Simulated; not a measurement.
# Fe8Sb16, a composed functional: a self-consistent calculation at fixed positions

Program: an electronic-structure code (development build), plane waves with its own PAW datasets. The cell is disordered. It was generated, and needn't be a real material.

## Input

Lengths are in Å, energies in eV and positions fractional. Keys for the starting density, mixing and convergence are left out.

```yaml
crystal:
  lattice:
    - [8.092547, -0.858921, 0.306343]
    - [-1.188325, 8.814175, -1.020198]
    - [-0.833149, -0.157581, 7.621069]
  atoms:
    - { symbol: Fe, position: [0.612096, 0.176507, 0.55659] }
    - { symbol: Fe, position: [0.57498, 0.538094, 0.104384] }
    - { symbol: Fe, position: [0.814799, 0.828682, 0.40636] }
    - { symbol: Fe, position: [0.521514, 0.874192, 0.224218] }
    - { symbol: Fe, position: [0.971386, 0.610937, 0.530794] }
    - { symbol: Fe, position: [0.033537, 0.114966, 0.338279] }
    - { symbol: Fe, position: [0.047491, 0.031554, 0.663164] }
    - { symbol: Fe, position: [0.709554, 0.948693, 0.723007] }
    - { symbol: Sb, position: [0.215236, 0.489904, 0.070379] }
    - { symbol: Sb, position: [0.304373, 0.940894, 0.480287] }
    - { symbol: Sb, position: [0.458713, 0.724423, 0.873232] }
    - { symbol: Sb, position: [0.35687, 0.209263, 0.841984] }
    - { symbol: Sb, position: [0.041563, 0.353557, 0.726648] }
    - { symbol: Sb, position: [0.625562, 0.117477, 0.025258] }
    - { symbol: Sb, position: [0.217277, 0.427661, 0.428767] }
    - { symbol: Sb, position: [0.539096, 0.459403, 0.681436] }
    - { symbol: Sb, position: [0.286434, 0.043045, 0.135636] }
    - { symbol: Sb, position: [0.802398, 0.847836, 0.040176] }
    - { symbol: Sb, position: [0.139537, 0.805062, 0.842551] }
    - { symbol: Sb, position: [0.867751, 0.348847, 0.267173] }
    - { symbol: Sb, position: [0.980922, 0.157154, 0.991718] }
    - { symbol: Sb, position: [0.858549, 0.556317, 0.895211] }
    - { symbol: Sb, position: [0.484377, 0.702759, 0.500751] }
    - { symbol: Sb, position: [0.06636, 0.735528, 0.208368] }
kpoints:
  mp_grid: { grid: [3, 2, 3], shift: [0.0, 0.5, 0.5] }
magnetization:
  spin_polarized: false
scf:
  occupations: { method: fermi_dirac, width: 0.1323 }
  lower_state_search: "off"
hamiltonian:
  pseudopotentials: { kind: paw }
  xc:
    exchange: { pbe: { weight: 1.0, kappa: 0.873, mu: 0.1312 } }
    correlation: { pbe: { weight: 1.0, beta: 0.0762 } }
basis:
  ecutwfc: 420
```

## Result

- Free energy: -137984.4465 eV per cell, -5749.3519 eV per atom (its zero depends on the PAW datasets)
- Energy extrapolated to zero smearing: -137983.2473 eV per cell
- Valence electrons: 368
- k-points at the start of the run: 9
- Spin: not polarised

Electrons near each atom are the smooth valence density's integral over a sphere (radii in Å: Fe 1.40, Sb 1.40). The spheres may overlap, only waves up to 11 Å⁻¹ are summed, and the values aren't ionic charges.

| Atom | Electrons |
|---|---|
| Fe 1 | 15.04 |
| Fe 2 | 15.12 |
| Fe 3 | 15.23 |
| Fe 4 | 15.41 |
| Fe 5 | 15.22 |
| Fe 6 | 15.33 |
| Fe 7 | 15.41 |
| Fe 8 | 15.32 |
| Sb 9 | 13.14 |
| Sb 10 | 13.09 |
| Sb 11 | 13.18 |
| Sb 12 | 13.11 |
| Sb 13 | 13.12 |
| Sb 14 | 13.15 |
| Sb 15 | 13.16 |
| Sb 16 | 13.16 |
| Sb 17 | 13.19 |
| Sb 18 | 13.20 |
| Sb 19 | 13.14 |
| Sb 20 | 13.06 |
| Sb 21 | 13.24 |
| Sb 22 | 13.19 |
| Sb 23 | 13.19 |
| Sb 24 | 13.17 |

Long-wave Fourier components of the smooth valence density, as its integral over the cell times exp(-iG·r), in electrons:

| h k l | d, Å | Re | Im |
|---|---|---|---|
| 0 1 0 | 8.605 | 22.9 | 19.9 |
| 1 0 0 | 7.865 | 16.5 | 2.73 |
| 0 0 1 | 7.575 | 5.92 | 2.15 |
| 1 -1 0 | 6.702 | 9.75 | 19.5 |
| 0 1 -1 | 6.127 | -15.9 | 3.07 |
| 1 0 -1 | 5.753 | -6.16 | 10.2 |
| 0 1 1 | 5.328 | 8.28 | -6.16 |
| 1 0 1 | 5.201 | -11.7 | -3.87 |
| 1 1 0 | 5.194 | -12.7 | -8.30 |
| 1 -1 1 | 5.078 | 11.7 | 7.61 |
| 1 -1 -1 | 4.962 | -4.34 | -8.96 |
| 1 1 -1 | 4.621 | 15.4 | -10.3 |
| 0 2 0 | 4.303 | 14.5 | -5.30 |
| 1 -2 0 | 4.250 | 2.28 | -5.49 |

This state isn't known to be the ground state.
